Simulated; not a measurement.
# Cs2BiTlCl6, PBE: a self-consistent calculation at fixed positions

Program: an electronic-structure code (development build), plane waves with its own PAW datasets. The cell is a known structure type with other elements put in, then strained and with its atoms displaced. It was generated, and needn't be a real material.

## Input

Lengths are in Å, energies in eV and positions fractional. Keys for the starting density, mixing and convergence are left out.

```yaml
crystal:
  lattice:
    - [0.052216, 5.755577, 5.275999]
    - [5.476684, 0.062966, 5.265249]
    - [5.466838, 5.734982, 0.072812]
  atoms:
    - { symbol: Cs, position: [0.322387, 0.284864, 0.192586] }
    - { symbol: Cs, position: [0.773395, 0.717922, 0.744586] }
    - { symbol: Bi, position: [0.017472, 0.031664, 0.943249] }
    - { symbol: Tl, position: [0.523371, 0.444115, 0.516767] }
    - { symbol: Cl, position: [0.734766, 0.271306, 0.221737] }
    - { symbol: Cl, position: [0.218932, 0.743067, 0.277194] }
    - { symbol: Cl, position: [0.218031, 0.73904, 0.74872] }
    - { symbol: Cl, position: [0.692477, 0.25208, 0.803679] }
    - { symbol: Cl, position: [0.270312, 0.261845, 0.72016] }
    - { symbol: Cl, position: [0.723402, 0.685446, 0.313027] }
kpoints:
  mp_grid: { grid: [3, 3, 3], shift: [0.0, 0.0, 0.5] }
magnetization:
  spin_polarized: false
scf:
  occupations: { method: fermi_dirac }
  lower_state_search: "off"
hamiltonian:
  pseudopotentials: { kind: paw }
  xc: pbe
basis:
  ecutwfc: 420
```

## Result

- Free energy: -41669.6943 eV per cell, -4166.9694 eV per atom (its zero depends on the PAW datasets)
- Energy extrapolated to zero smearing: -41669.6891 eV per cell
- Valence electrons: 88
- k-points at the start of the run: 14
- Spin: not polarised

Electrons near each atom are the smooth valence density's integral over a sphere (radii in Å: Cs 1.40, Bi 1.40, Tl 1.40, Cl 1.28). The spheres may overlap, only waves up to 11 Å⁻¹ are summed, and the values aren't ionic charges.

| Atom | Electrons |
|---|---|
| Cs 1 | 6.71 |
| Cs 2 | 6.68 |
| Bi 3 | 12.65 |
| Tl 4 | 11.54 |
| Cl 5 | 6.24 |
| Cl 6 | 6.17 |
| Cl 7 | 6.20 |
| Cl 8 | 6.26 |
| Cl 9 | 6.37 |
| Cl 10 | 6.29 |

Long-wave Fourier components of the smooth valence density, as its integral over the cell times exp(-iG·r), in electrons:

| h k l | d, Å | Re | Im |
|---|---|---|---|
| 1 1 1 | 6.370 | 2.66 | -0.99 |
| 1 0 0 | 6.289 | -2.46 | 0.62 |
| 0 1 0 | 6.276 | -5.27 | -6.42 |
| 0 0 1 | 6.255 | 1.49 | 5.85 |
| 1 0 1 | 5.713 | 20.5 | 3.17 |
| 0 1 1 | 5.445 | 20.8 | -0.69 |
| 1 1 0 | 5.234 | 22.1 | 4.64 |
| 1 1 2 | 3.957 | 17.9 | 3.57 |
| 1 -1 0 | 3.927 | 17.0 | -11.5 |
| 2 1 1 | 3.889 | 16.9 | -5.01 |
| 0 1 -1 | 3.830 | 16.3 | -8.80 |
| 1 2 1 | 3.795 | 16.9 | -1.96 |
| 1 0 -1 | 3.752 | 14.7 | -5.47 |
| 2 1 2 | 3.427 | -0.71 | 4.00 |

This state isn't known to be the ground state.
